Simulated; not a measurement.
# Li3SbPb4Te4, a composed functional: a self-consistent calculation at fixed positions

Program: an electronic-structure code (development build), plane waves with its own PAW datasets. The cell is a stack of two films. It was generated, and needn't be a real material.

## Input

Lengths are in Å, energies in eV and positions fractional. Keys for the starting density, mixing and convergence are left out.

```yaml
crystal:
  lattice:
    - [4.627179, -0.092211, 0.069296]
    - [2.393447, -4.066717, -0.049023]
    - [0.285458, 0.397997, 18.149851]
  atoms:
    - { symbol: Li, position: [0.632271, 0.145464, 0.07883] }
    - { symbol: Li, position: [0.300278, 0.822235, 0.023884] }
    - { symbol: Li, position: [0.945346, 0.494249, 0.123035] }
    - { symbol: Sb, position: [0.290833, 0.815894, 0.180551] }
    - { symbol: Pb, position: [0.940616, 0.482533, 0.261832] }
    - { symbol: Pb, position: [0.255184, 0.81862, 0.451925] }
    - { symbol: Pb, position: [0.603905, 0.142725, 0.648049] }
    - { symbol: Pb, position: [0.930295, 0.481502, 0.837807] }
    - { symbol: Te, position: [0.599503, 0.151344, 0.35325] }
    - { symbol: Te, position: [0.930103, 0.472288, 0.547665] }
    - { symbol: Te, position: [0.288674, 0.804238, 0.74381] }
    - { symbol: Te, position: [0.601104, 0.142021, 0.937977] }
kpoints:
  mp_grid: { grid: [5, 5, 1], shift: [0.0, 0.5, 0.0] }
magnetization:
  spin_polarized: false
scf:
  occupations: { method: fermi_dirac, width: 0.0603 }
  lower_state_search: "off"
hamiltonian:
  pseudopotentials: { kind: paw }
  xc: { exchange: slater, correlation: pbe }
basis:
  ecutwfc: 420
```

## Result

- Free energy: -79972.2177 eV per cell, -6664.3515 eV per atom (its zero depends on the PAW datasets)
- Energy extrapolated to zero smearing: -79972.2171 eV per cell
- Valence electrons: 144
- k-points at the start of the run: 13
- Spin: not polarised

Electrons near each atom are the smooth valence density's integral over a sphere (radii in Å: Li 1.40, Sb 1.40, Pb 1.40, Te 1.40). The spheres may overlap, only waves up to 11 Å⁻¹ are summed, and the values aren't ionic charges.

| Atom | Electrons |
|---|---|
| Li 1 | 2.68 |
| Li 2 | 2.55 |
| Li 3 | 2.81 |
| Sb 4 | 13.13 |
| Pb 5 | 12.02 |
| Pb 6 | 11.89 |
| Pb 7 | 11.88 |
| Pb 8 | 11.88 |
| Te 9 | 14.05 |
| Te 10 | 14.05 |
| Te 11 | 14.07 |
| Te 12 | 14.08 |

Long-wave Fourier components of the smooth valence density, as its integral over the cell times exp(-iG·r), in electrons:

| h k l | d, Å | Re | Im |
|---|---|---|---|
| 0 0 1 | 18.131 | -11.9 | 1.45 |
| 0 0 2 | 9.065 | -12.4 | 7.08 |
| 0 0 3 | 6.044 | -5.80 | 9.88 |
| 0 0 4 | 4.533 | 1.72 | 8.37 |
| 1 1 0 | 4.079 | -0.01 | -0.99 |
| 0 1 0 | 4.015 | 1.97 | -0.36 |
| 1 1 1 | 3.985 | -1.10 | 2.12 |
| 1 1 -1 | 3.974 | 2.37 | 4.66 |
| 0 1 -1 | 3.957 | 1.81 | -0.52 |
| 1 0 0 | 3.938 | -4.27 | 0.82 |
| 1 0 1 | 3.887 | -9.15 | -0.42 |
| 0 1 1 | 3.885 | 6.62 | -1.22 |
| 1 0 -1 | 3.810 | -2.46 | 2.09 |
| 0 1 -2 | 3.732 | -6.88 | -12.7 |

This state isn't known to be the ground state.
